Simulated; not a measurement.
# BiAg2I4, PBE with spin-orbit coupling: a self-consistent calculation at fixed positions

Program: an electronic-structure code (development build), plane waves with its own PAW datasets. The cell is a known structure type with other elements put in, at an estimated volume. It was generated, and needn't be a real material.

## Input

Lengths are in Å, energies in eV and positions fractional. Keys for the starting density, mixing and convergence are left out.

```yaml
crystal:
  lattice:
    - [0.0, 6.290686, 0.0]
    - [6.290686, 0.0, 0.0]
    - [3.145343, 3.145343, -6.290188]
  atoms:
    - { symbol: Bi, position: [0.0, 0.0, 0.0] }
    - { symbol: Ag, position: [0.5, 0.5, 0.0] }
    - { symbol: I, position: [0.37, 0.39, 0.74] }
    - { symbol: I, position: [0.61, 0.11, 0.26] }
    - { symbol: I, position: [0.89, 0.87, 0.74] }
    - { symbol: I, position: [0.13, 0.63, 0.26] }
    - { symbol: Ag, position: [0.75, 0.25, 0.5] }
kpoints:
  mp_grid: { grid: [3, 3, 3], shift: [0.0, 0.0, 0.0] }
magnetization:
  noncollinear: true
  spin_orbit: true
scf:
  occupations: { method: gaussian, width: 0.0279 }
hamiltonian:
  pseudopotentials: { kind: paw_fr }
  xc: pbe
basis:
  ecutwfc: 420
```

## Result

- Free energy: -57687.1521 eV per cell, -8241.0217 eV per atom (its zero depends on the PAW datasets)
- Energy extrapolated to zero smearing: -57687.1506 eV per cell
- Valence electrons: 121
- k-points at the start of the run: 6
- Spin: spinor wavefunctions, with every site's spin moment under 0.01 μB

Electrons near each atom are the smooth valence density's integral over a sphere (radii in Å: Bi 1.40, Ag 1.40, I 1.40). The spheres may overlap, only waves up to 11 Å⁻¹ are summed, and the values aren't ionic charges.

| Atom | Electrons |
|---|---|
| Bi 1 | 13.04 |
| Ag 2 | 18.06 |
| I 3 | 15.17 |
| I 4 | 15.17 |
| I 5 | 15.17 |
| I 6 | 15.17 |
| Ag 7 | 18.06 |

Long-wave Fourier components of the smooth valence density, as its integral over the cell times exp(-iG·r), in electrons:

| h k l | d, Å | Re | Im |
|---|---|---|---|
| 0 0 1 | 6.290 | 8.81 | 0.00 |
| 0 1 0 | 5.627 | -4.63 | -14.0 |
| 0 1 1 | 5.627 | -4.63 | 14.0 |
| 1 0 0 | 5.627 | -4.63 | 14.0 |
| 1 0 1 | 5.627 | -4.63 | -14.0 |
| 1 1 1 | 4.448 | 10.6 | 0.00 |
| 1 -1 0 | 4.448 | 10.6 | 0.00 |
| 1 1 0 | 3.632 | 37.9 | 46.5 |
| 1 -1 1 | 3.632 | 37.9 | 46.5 |
| 1 -1 -1 | 3.632 | 37.9 | -46.5 |
| 1 1 2 | 3.632 | 37.9 | -46.5 |
| 0 1 -1 | 3.489 | -4.78 | 15.7 |
| 1 0 -1 | 3.489 | -4.78 | -15.7 |
| 0 1 2 | 3.489 | -4.78 | -15.7 |

This state isn't known to be the ground state.
